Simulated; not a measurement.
# ErB2, a composed functional: a self-consistent calculation at fixed positions

Program: an electronic-structure code (development build), plane waves with its own PAW datasets. The cell is a known structure type with other elements put in, at an estimated volume. It was generated, and needn't be a real material.

## Input

Lengths are in Å, energies in eV and positions fractional. Keys for the starting density, mixing and convergence are left out.

```yaml
crystal:
  lattice:
    - [1.631497, 2.825834, 0.0]
    - [-1.631497, 2.825834, 0.0]
    - [0.0, 0.0, 3.810796]
  atoms:
    - { symbol: Er, position: [0.0, 0.0, 0.0], spin: 3.0 }
    - { symbol: B, position: [0.3333, 0.3334, 0.5] }
    - { symbol: B, position: [0.6666, 0.6667, 0.5] }
kpoints:
  mp_grid: { grid: [6, 6, 5], shift: [0, 0, 0] }
magnetization:
  spin_polarized: true
scf:
  occupations: { method: fermi_dirac, width: 0.0277 }
hamiltonian:
  pseudopotentials: { kind: paw }
  xc:
    exchange: hjs_pbesol
    correlation: pbesol
    exx: { coeff: 0.291, omega: 0.168 }
basis:
  ecutwfc: 420
```

## Result

- Free energy: -12318.0478 eV per cell, -4106.0159 eV per atom (its zero depends on the PAW datasets)
- Energy extrapolated to zero smearing: -12318.0468 eV per cell
- Valence electrons: 28
- k-points at the start of the run: 39
- Spin: collinear
- Total spin moment of the cell: about 3.2 μB

Electrons near each atom are the smooth valence density's integral over a sphere (radii in Å: Er 1.40, B 1.15). The spheres may overlap, only waves up to 11 Å⁻¹ are summed, and the values aren't ionic charges. The spin moments are the program's own, from other spheres that don't overlap.

| Atom | Electrons | Spin moment, μB |
|---|---|---|
| Er 1 | 20.09 | 3.07 |
| B 2 | 3.00 | -0.01 |
| B 3 | 3.00 | -0.01 |

Long-wave Fourier components of the smooth valence density, as its integral over the cell times exp(-iG·r), in electrons:

| h k l | d, Å | Re | Im |
|---|---|---|---|
| 0 0 1 | 3.811 | 12.7 | 0.00 |
| 0 1 0 | 2.826 | 12.5 | 0.00 |
| 1 0 0 | 2.826 | 12.5 | 0.00 |
| 1 1 0 | 2.826 | 12.5 | 0.00 |
| 0 1 1 | 2.270 | 12.3 | 0.00 |
| 0 1 -1 | 2.270 | 12.3 | 0.00 |
| 1 0 1 | 2.270 | 12.3 | 0.00 |
| 1 0 -1 | 2.270 | 12.3 | 0.00 |
| 1 1 1 | 2.270 | 12.3 | 0.00 |
| 1 1 -1 | 2.270 | 12.3 | 0.00 |
| 0 0 2 | 1.905 | 10.2 | 0.00 |
| 1 -1 0 | 1.631 | 7.77 | 0.00 |
| 1 2 0 | 1.631 | 7.77 | 0.00 |
| 2 1 0 | 1.631 | 7.77 | 0.00 |

This state isn't known to be the ground state. An open f shell has many self-consistent states, and a run often ends in a higher one.
